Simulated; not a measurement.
# ReBa2O6Ca, r2SCAN: a self-consistent calculation at fixed positions

Program: an electronic-structure code (development build), plane waves with its own PAW datasets. The cell is a slab in vacuum. It was generated, and needn't be a real material.

## Input

Lengths are in Å, energies in eV and positions fractional. Keys for the starting density, mixing and convergence are left out.

```yaml
crystal:
  lattice:
    - [5.77759, 0.0, 0.0]
    - [2.74649, 5.14541, 0.0]
    - [0.0, 0.0, 13.623858]
  atoms:
    - { symbol: Re, position: [0.876376, 0.860875, 0.130756] }
    - { symbol: Ba, position: [0.199476, 0.203634, 0.038254] }
    - { symbol: Ba, position: [0.529064, 0.542735, 0.224726] }
    - { symbol: O, position: [0.989825, 0.034713, 0.225112] }
    - { symbol: O, position: [0.544432, 0.028379, 0.212493] }
    - { symbol: O, position: [0.745704, 0.697219, 0.045794] }
    - { symbol: O, position: [0.196373, 0.734693, 0.062592] }
    - { symbol: O, position: [0.02367, 0.569283, 0.218265] }
    - { symbol: O, position: [0.716295, 0.173036, 0.057029] }
    - { symbol: Ca, position: [0.198746, 0.196279, 0.310744] }
kpoints:
  mp_grid: { grid: [4, 4, 1], shift: [0.0, 0.0, 0.0] }
magnetization:
  spin_polarized: false
scf:
  occupations: { method: fermi_dirac, width: 0.0511 }
  lower_state_search: "off"
hamiltonian:
  pseudopotentials: { kind: paw }
  xc: r2scan
basis:
  ecutwfc: 500
```

## Result

- Free energy: -28050.0828 eV per cell, -2805.0083 eV per atom (its zero depends on the PAW datasets)
- Energy extrapolated to zero smearing: -28050.0570 eV per cell
- Valence electrons: 81
- k-points at the start of the run: 10
- Spin: not polarised

Electrons near each atom are the smooth valence density's integral over a sphere (radii in Å: Re 1.40, Ba 1.40, O 0.95, Ca 1.40). The spheres may overlap, only waves up to 11 Å⁻¹ are summed, and the values aren't ionic charges.

| Atom | Electrons |
|---|---|
| Re 1 | 14.64 |
| Ba 2 | 7.30 |
| Ba 3 | 7.33 |
| O 4 | 5.74 |
| O 5 | 5.70 |
| O 6 | 5.67 |
| O 7 | 5.69 |
| O 8 | 5.74 |
| O 9 | 5.68 |
| Ca 10 | 8.60 |

Long-wave Fourier components of the smooth valence density, as the integral over the cell of the density times exp(-iG·r), in electrons:

| h k l | d, Å | Re | Im |
|---|---|---|---|
| 0 0 1 | 13.624 | 37.2 | -54.5 |
| 0 0 2 | 6.812 | -10.3 | -30.9 |
| 0 1 0 | 5.145 | 11.7 | 3.30 |
| 1 0 0 | 5.097 | 12.5 | 2.88 |
| 1 1 0 | 4.978 | -6.31 | 9.03 |
| 0 1 1 | 4.814 | 7.87 | 0.41 |
| 0 1 -1 | 4.814 | 4.10 | 16.6 |
| 1 0 1 | 4.774 | 7.79 | -0.17 |
| 1 0 -1 | 4.774 | 5.21 | 16.7 |
| 1 1 1 | 4.676 | 6.62 | 13.9 |
| 1 1 -1 | 4.676 | -6.36 | 5.98 |
| 0 0 3 | 4.541 | -0.93 | -2.63 |
| 0 1 2 | 4.106 | 12.5 | -3.79 |
| 0 1 -2 | 4.106 | -14.8 | 9.08 |

This state isn't known to be the ground state.
